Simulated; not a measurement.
# PbRbCl6, PBE: a self-consistent calculation at fixed positions

Program: an electronic-structure code (development build), plane waves with its own PAW datasets. The cell is a known structure type with other elements put in, at an estimated volume. It was generated, and needn't be a real material.

## Input

Lengths are in Å, energies in eV and positions fractional. Keys for the starting density, mixing and convergence are left out.

```yaml
crystal:
  lattice:
    - [4.54776, 2.625647, 3.101428]
    - [-4.54776, 2.625647, 3.101428]
    - [0.0, -5.251306, 3.101428]
  atoms:
    - { symbol: Pb, position: [0.0, 0.0, 0.0] }
    - { symbol: Rb, position: [0.5, 0.5, 0.5] }
    - { symbol: Cl, position: [0.716, 0.789, 0.103] }
    - { symbol: Cl, position: [0.103, 0.716, 0.789] }
    - { symbol: Cl, position: [0.789, 0.103, 0.716] }
    - { symbol: Cl, position: [0.284, 0.211, 0.897] }
    - { symbol: Cl, position: [0.897, 0.284, 0.211] }
    - { symbol: Cl, position: [0.211, 0.897, 0.284] }
kpoints:
  mp_grid: { grid: [3, 3, 3], shift: [0.5, 0.5, 0.5] }
magnetization:
  spin_polarized: false
scf:
  occupations: { method: fermi_dirac }
  lower_state_search: "off"
hamiltonian:
  pseudopotentials: { kind: paw }
  xc: pbe
basis:
  ecutwfc: 420
```

## Result

- Free energy: -21652.4652 eV per cell, -2706.5581 eV per atom (its zero depends on the PAW datasets)
- Energy extrapolated to zero smearing: -21652.3433 eV per cell
- Valence electrons: 65
- k-points at the start of the run: 6
- Spin: not polarised

Electrons near each atom are the smooth valence density's integral over a sphere (radii in Å: Pb 1.40, Rb 1.40, Cl 1.28). The spheres may overlap, only waves up to 11 Å⁻¹ are summed, and the values aren't ionic charges.

| Atom | Electrons |
|---|---|
| Pb 1 | 13.02 |
| Rb 2 | 7.43 |
| Cl 3 | 6.33 |
| Cl 4 | 6.33 |
| Cl 5 | 6.33 |
| Cl 6 | 6.33 |
| Cl 7 | 6.33 |
| Cl 8 | 6.33 |

Long-wave Fourier components of the smooth valence density, as its integral over the cell times exp(-iG·r), in electrons:

| h k l | d, Å | Re | Im |
|---|---|---|---|
| 0 0 1 | 6.012 | 14.3 | 0.00 |
| 0 1 0 | 6.012 | 14.3 | 0.00 |
| 1 0 0 | 6.012 | 14.3 | 0.00 |
| 0 1 -1 | 4.548 | 13.5 | 0.00 |
| 1 0 -1 | 4.548 | 13.5 | 0.00 |
| 1 -1 0 | 4.548 | 13.5 | 0.00 |
| 0 1 1 | 4.006 | 16.8 | 0.00 |
| 1 1 0 | 4.006 | 16.8 | 0.00 |
| 1 0 1 | 4.006 | 16.8 | 0.00 |
| 1 1 -1 | 3.627 | 8.91 | 0.00 |
| 1 -1 -1 | 3.627 | 8.91 | 0.00 |
| 1 -1 1 | 3.627 | 8.91 | 0.00 |
| 1 1 1 | 3.101 | -13.7 | 0.00 |
| 0 0 2 | 3.006 | 0.92 | 0.00 |

This state isn't known to be the ground state.
